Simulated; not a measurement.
# MgSi2Au2, r2SCAN: a self-consistent calculation at fixed positions

Program: an electronic-structure code (development build), plane waves with its own PAW datasets. The cell is a known structure type with other elements put in, at an estimated volume. It was generated, and needn't be a real material.

## Input

Lengths are in Å, energies in eV and positions fractional. Keys for the starting density, mixing and convergence are left out.

```yaml
crystal:
  lattice:
    - [0.0, 4.075063, 0.0]
    - [4.075063, 0.0, 0.0]
    - [2.037531, 2.037531, -4.825109]
  atoms:
    - { symbol: Mg, position: [0.0, 0.0, 0.0] }
    - { symbol: Si, position: [0.39, 0.39, 0.22] }
    - { symbol: Si, position: [0.61, 0.61, 0.78] }
    - { symbol: Au, position: [0.75, 0.25, 0.5] }
    - { symbol: Au, position: [0.25, 0.75, 0.5] }
kpoints:
  mp_grid: { grid: [5, 5, 4], shift: [0.0, 0.0, 0.5] }
magnetization:
  spin_polarized: false
scf:
  occupations: { method: fermi_dirac }
  lower_state_search: "off"
hamiltonian:
  pseudopotentials: { kind: paw }
  xc: r2scan
basis:
  ecutwfc: 500
```

## Result

- Free energy: -29531.2519 eV per cell, -5906.2504 eV per atom (its zero depends on the PAW datasets)
- Energy extrapolated to zero smearing: -29531.2282 eV per cell
- Valence electrons: 56
- k-points at the start of the run: 30
- Spin: not polarised

Electrons near each atom are the smooth valence density's integral over a sphere (radii in Å: Mg 1.40, Si 1.40, Au 1.40). The spheres may overlap, only waves up to 11 Å⁻¹ are summed, and the values aren't ionic charges.

| Atom | Electrons |
|---|---|
| Mg 1 | 8.73 |
| Si 2 | 4.02 |
| Si 3 | 4.02 |
| Au 4 | 18.27 |
| Au 5 | 18.27 |

Long-wave Fourier components of the smooth valence density, as its integral over the cell times exp(-iG·r), in electrons:

| h k l | d, Å | Re | Im |
|---|---|---|---|
| 0 0 1 | 4.825 | -21.8 | 0.00 |
| 0 1 1 | 3.754 | 4.89 | 0.00 |
| 1 0 1 | 3.754 | 4.89 | 0.00 |
| 0 1 0 | 3.754 | 4.89 | 0.00 |
| 1 0 0 | 3.754 | 4.89 | 0.00 |
| 1 1 1 | 2.881 | -13.8 | 0.00 |
| 1 -1 0 | 2.881 | -13.8 | 0.00 |
| 0 1 2 | 2.525 | 6.89 | 0.00 |
| 0 1 -1 | 2.525 | 6.89 | 0.00 |
| 1 0 2 | 2.525 | 6.89 | 0.00 |
| 1 0 -1 | 2.525 | 6.89 | 0.00 |
| 1 1 0 | 2.474 | 25.8 | 0.00 |
| 1 1 2 | 2.474 | 25.8 | 0.00 |
| 1 -1 1 | 2.474 | 25.8 | 0.00 |

This state isn't known to be the ground state.
